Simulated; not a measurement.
# Ge4Nd4In2, a composed functional: a self-consistent calculation at fixed positions

Program: an electronic-structure code (development build), plane waves with its own PAW datasets. The cell is a slab in vacuum. It was generated, and needn't be a real material.

## Input

Lengths are in Å, energies in eV and positions fractional. Keys for the starting density, mixing and convergence are left out.

```yaml
crystal:
  lattice:
    - [4.252038, 0.0, 0.0]
    - [0.061578, 7.455393, 0.0]
    - [0.0, 0.0, 23.57194696]
  atoms:
    - { symbol: Ge, position: [0.992768, 0.897421, 0.48003576] }
    - { symbol: Ge, position: [0.987889, 0.376302, 0.40004373] }
    - { symbol: Ge, position: [0.998785, 0.109486, 0.55609398] }
    - { symbol: Ge, position: [0.995903, 0.633424, 0.63940187] }
    - { symbol: Nd, position: [0.524816, 0.685298, 0.42021997] }
    - { symbol: Nd, position: [0.495017, 0.180588, 0.46239803] }
    - { symbol: Nd, position: [0.512235, 0.32788, 0.6212946] }
    - { symbol: Nd, position: [0.505984, 0.818803, 0.57509637] }
    - { symbol: In, position: [0.015104, 0.016792, 0.36059813] }
    - { symbol: In, position: [0.967451, 0.490169, 0.51983626] }
kpoints:
  mp_grid: { grid: [4, 3, 1], shift: [0.0, 0.5, 0.0] }
magnetization:
  spin_polarized: false
scf:
  occupations: { method: gaussian, width: 0.0632 }
  lower_state_search: "off"
hamiltonian:
  pseudopotentials: { kind: paw }
  xc: { exchange: { slater: 0.77, rpbe: 0.23 }, correlation: lda }
efield:
  axis: 3
  dipole_correction: true
  amplitude: 0.128
basis:
  ecutwfc: 420
```

## Result

- Free energy: -56798.2605 eV per cell, -5679.8260 eV per atom (its zero depends on the PAW datasets)
- Energy extrapolated to zero smearing: -56798.1003 eV per cell
- Valence electrons: 138
- k-points at the start of the run: 7
- Spin: not polarised

Electrons near each atom are the smooth valence density's integral over a sphere (radii in Å: Ge 1.40, Nd 1.40, In 1.40). The spheres may overlap, only waves up to 11 Å⁻¹ are summed, and the values aren't ionic charges.

| Atom | Electrons |
|---|---|
| Ge 1 | 13.17 |
| Ge 2 | 12.91 |
| Ge 3 | 13.11 |
| Ge 4 | 12.85 |
| Nd 5 | 11.52 |
| Nd 6 | 11.60 |
| Nd 7 | 11.52 |
| Nd 8 | 11.57 |
| In 9 | 11.39 |
| In 10 | 11.50 |

Long-wave Fourier components of the smooth valence density, as its integral over the cell times exp(-iG·r), in electrons:

| h k l | d, Å | Re | Im |
|---|---|---|---|
| 0 0 1 | 23.572 | -116 | 3.16 |
| 0 0 2 | 11.786 | 62.4 | -3.43 |
| 0 0 3 | 7.857 | -8.05 | 0.37 |
| 0 1 0 | 7.455 | 2.06 | -1.27 |
| 0 1 1 | 7.108 | -8.63 | -8.41 |
| 0 1 -1 | 7.108 | 1.29 | 11.5 |
| 0 1 2 | 6.301 | 13.7 | 7.83 |
| 0 1 -2 | 6.301 | 1.60 | -11.4 |
| 0 0 4 | 5.893 | -22.1 | 3.62 |
| 0 1 3 | 5.408 | -14.1 | 2.76 |
| 0 1 -3 | 5.408 | -9.25 | -0.69 |
| 0 0 5 | 4.714 | 22.6 | -5.21 |
| 0 1 4 | 4.623 | 9.89 | -13.7 |
| 0 1 -4 | 4.623 | 16.4 | 15.5 |

This state isn't known to be the ground state.
